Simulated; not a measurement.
# Ag2I2, r2SCAN: a self-consistent calculation at fixed positions

Program: an electronic-structure code (development build), plane waves with its own PAW datasets. The cell is strained, with displaced atoms. It was generated, and needn't be a real material.

## Input

Lengths are in Å, energies in eV and positions fractional. Keys for the starting density, mixing and convergence are left out.

```yaml
crystal:
  lattice:
    - [4.698234, 0.06813, 0.194693]
    - [-2.290114, 4.108563, -0.132305]
    - [0.318566, -0.066049, 7.383131]
  atoms:
    - { symbol: Ag, position: [0.33974, 0.672261, 0.993039] }
    - { symbol: Ag, position: [0.675675, 0.355901, 0.523807] }
    - { symbol: I, position: [0.36984, 0.69161, 0.385225] }
    - { symbol: I, position: [0.674016, 0.319243, 0.893333] }
kpoints:
  mp_grid: { grid: [4, 4, 3], shift: [0.0, 0.5, 0.0] }
magnetization:
  spin_polarized: false
scf:
  occupations: { method: fermi_dirac }
  lower_state_search: "off"
hamiltonian:
  pseudopotentials: { kind: paw }
  xc: r2scan
basis:
  ecutwfc: 500
```

## Result

- Free energy: -30265.0998 eV per cell, -7566.2750 eV per atom (its zero depends on the PAW datasets)
- Energy extrapolated to zero smearing: -30265.0998 eV per cell
- Valence electrons: 72
- k-points at the start of the run: 24
- Spin: not polarised

Electrons near each atom are the smooth valence density's integral over a sphere (radii in Å: Ag 1.40, I 1.40). The spheres may overlap, only waves up to 11 Å⁻¹ are summed, and the values aren't ionic charges.

| Atom | Electrons |
|---|---|
| Ag 1 | 17.96 |
| Ag 2 | 17.95 |
| I 3 | 15.10 |
| I 4 | 15.14 |

Long-wave Fourier components of the smooth valence density, as the integral over the cell of the density times exp(-iG·r), in electrons:

| h k l | d, Å | Re | Im |
|---|---|---|---|
| 0 0 1 | 7.363 | 0.65 | 2.76 |
| 0 1 0 | 4.141 | -26.3 | 1.81 |
| 1 0 0 | 4.130 | -29.3 | 2.71 |
| 1 -1 0 | 4.026 | -26.8 | 0.82 |
| 1 0 1 | 3.707 | -13.1 | -9.42 |
| 0 0 2 | 3.681 | 32.1 | 20.2 |
| 1 -1 1 | 3.661 | 11.3 | 7.65 |
| 0 1 -1 | 3.639 | -13.6 | 9.02 |
| 0 1 1 | 3.580 | 16.1 | 5.22 |
| 1 0 -1 | 3.506 | 13.6 | -10.5 |
| 1 -1 -1 | 3.416 | -16.2 | 12.0 |
| 1 0 2 | 2.842 | -10.8 | -8.59 |
| 1 -1 2 | 2.835 | -18.1 | -9.49 |
| 0 1 -2 | 2.778 | -9.88 | 6.23 |

This state isn't known to be the ground state.
